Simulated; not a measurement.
# C2F3H3, PBE: a self-consistent calculation at fixed positions

Program: an electronic-structure code (development build), plane waves with its own PAW datasets. The system is an isolated atom, molecule or cluster in a periodic box.

## Input

Lengths are in Å, energies in eV and positions fractional. Keys for the starting density, mixing and convergence are left out.

```yaml
crystal:
  lattice:
    - [9.942989, 0.0, 0.0]
    - [0.0, 10.394844, 0.0]
    - [0.0, 0.0, 10.080315]
  atoms:
    - { symbol: C, position: [0.497412089, 0.423612648, 0.51350008] }
    - { symbol: C, position: [0.490014012, 0.563527073, 0.494505439] }
    - { symbol: F, position: [0.603559211, 0.385086511, 0.436353473] }
    - { symbol: H, position: [0.525166903, 0.397508221, 0.608960014] }
    - { symbol: H, position: [0.41339216, 0.379207844, 0.470504139] }
    - { symbol: F, position: [0.396440789, 0.593343418, 0.391039986] }
    - { symbol: H, position: [0.586057006, 0.606711491, 0.467939664] }
    - { symbol: F, position: [0.447716321, 0.620792156, 0.598385451] }
kpoints:
  mp_grid: { grid: [1, 1, 1], shift: [0.0, 0.0, 0.0] }
magnetization:
  spin_polarized: false
scf:
  occupations: { method: fixed }
  lower_state_search: "off"
hamiltonian:
  pseudopotentials: { kind: paw }
  xc: pbe
basis:
  ecutwfc: 420
```

## Result

- Free energy: -2972.9531 eV per cell, -371.6191 eV per atom (its zero depends on the PAW datasets)
- Valence electrons: 32
- k-points at the start of the run: 1
- Spin: not polarised

Electrons near each atom are the smooth valence density's integral over a sphere (radii in Å: C 1.06, F 0.96, H 0.66). The spheres may overlap, only waves up to 11 Å⁻¹ are summed, and the values aren't ionic charges.

| Atom | Electrons |
|---|---|
| C 1 | 5.11 |
| C 2 | 5.48 |
| F 3 | 6.84 |
| H 4 | 0.95 |
| H 5 | 0.93 |
| F 6 | 6.78 |
| H 7 | 0.90 |
| F 8 | 6.94 |

Long-wave Fourier components of the smooth valence density, as its integral over the cell times exp(-iG·r), in electrons:

| h k l | d, Å | Re | Im |
|---|---|---|---|
| 0 1 0 | 10.395 | -24.8 | 3.11 |
| 0 0 1 | 10.080 | -27.3 | -2.73 |
| 1 0 0 | 9.943 | -27.4 | -2.39 |
| 0 1 1 | 7.237 | 19.7 | 0.63 |
| 0 1 -1 | 7.237 | 22.8 | -4.19 |
| 1 1 0 | 7.185 | 27.4 | -0.91 |
| 1 -1 0 | 7.185 | 15.2 | 4.99 |
| 1 0 1 | 7.079 | 23.6 | 2.74 |
| 1 0 -1 | 7.079 | 23.2 | -0.06 |
| 1 1 1 | 5.851 | -21.6 | -2.21 |
| 1 1 -1 | 5.851 | -24.8 | 3.42 |
| 1 -1 1 | 5.851 | -14.7 | -2.88 |
| 1 -1 -1 | 5.851 | -11.9 | -3.13 |
| 0 2 0 | 5.197 | 8.19 | -4.75 |

This state isn't known to be the ground state.
